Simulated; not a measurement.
# Pd2Cl4, a composed functional: a self-consistent calculation at fixed positions

Program: an electronic-structure code (development build), plane waves with its own PAW datasets. The cell is strained, with displaced atoms. It was generated, and needn't be a real material.

## Input

Lengths are in Å, energies in eV and positions fractional. Keys for the starting density, mixing and convergence are left out.

```yaml
crystal:
  lattice:
    - [3.817722, -0.003886, -0.001878]
    - [-0.003407, 3.338248, -0.003509]
    - [-0.005421, -0.011555, 10.999082]
  atoms:
    - { symbol: Pd, position: [0.992208, 0.505906, 0.000231], spin: 1.0 }
    - { symbol: Pd, position: [0.453143, 0.978742, 0.501241], spin: 1.0 }
    - { symbol: Cl, position: [0.158451, 0.008257, 0.13489] }
    - { symbol: Cl, position: [0.330149, 0.518984, 0.632868] }
    - { symbol: Cl, position: [0.701612, 0.490367, 0.371066] }
    - { symbol: Cl, position: [0.828891, 0.015611, 0.866073] }
kpoints:
  mp_grid: { grid: [3, 3, 1], shift: [0, 0, 0] }
magnetization:
  spin_polarized: true
scf:
  occupations: { method: fermi_dirac }
hamiltonian:
  pseudopotentials: { kind: paw }
  xc:
    exchange: pbe
    correlation: pbe
    exx: { coeff: 0.141, omega: 0.126 }
basis:
  ecutwfc: 420
```

## Result

The hybrid ran on the mesh above. Its free energy and density were then corrected to a 5×5×2 mesh, by adding the change that a PBE run showed between the two meshes.

- Free energy: -18270.8054 eV per cell, -3045.1342 eV per atom (its zero depends on the PAW datasets)
- Valence electrons: 64
- k-points at the start of the run: 5
- Spin: collinear, with every site's spin moment under 0.01 μB

Electrons near each atom are the smooth valence density's integral over a sphere (radii in Å: Pd 1.40, Cl 1.28). The spheres may overlap, only waves up to 11 Å⁻¹ are summed, and the values aren't ionic charges.

| Atom | Electrons |
|---|---|
| Pd 1 | 17.38 |
| Pd 2 | 17.39 |
| Cl 3 | 6.26 |
| Cl 4 | 6.34 |
| Cl 5 | 6.21 |
| Cl 6 | 6.27 |

Long-wave Fourier components of the smooth valence density, as its integral over the cell times exp(-iG·r), in electrons:

| h k l | d, Å | Re | Im |
|---|---|---|---|
| 0 0 1 | 10.999 | -0.21 | 0.19 |
| 0 0 2 | 5.500 | 28.9 | -0.26 |
| 1 0 0 | 3.818 | 1.62 | -2.66 |
| 0 0 3 | 3.666 | -0.35 | 0.09 |
| 1 0 -1 | 3.608 | 30.4 | 5.14 |
| 1 0 1 | 3.606 | 30.9 | 3.31 |
| 0 1 0 | 3.338 | -0.09 | 1.79 |
| 0 1 -1 | 3.196 | -13.6 | -1.75 |
| 0 1 1 | 3.192 | -14.4 | -1.67 |
| 1 0 -2 | 3.138 | 13.1 | -3.29 |
| 1 0 2 | 3.135 | -12.5 | -2.15 |
| 0 1 -2 | 2.856 | -1.14 | 2.11 |
| 0 1 2 | 2.851 | 0.37 | 1.75 |
| 0 0 4 | 2.750 | 9.71 | -0.06 |

This state isn't known to be the ground state.
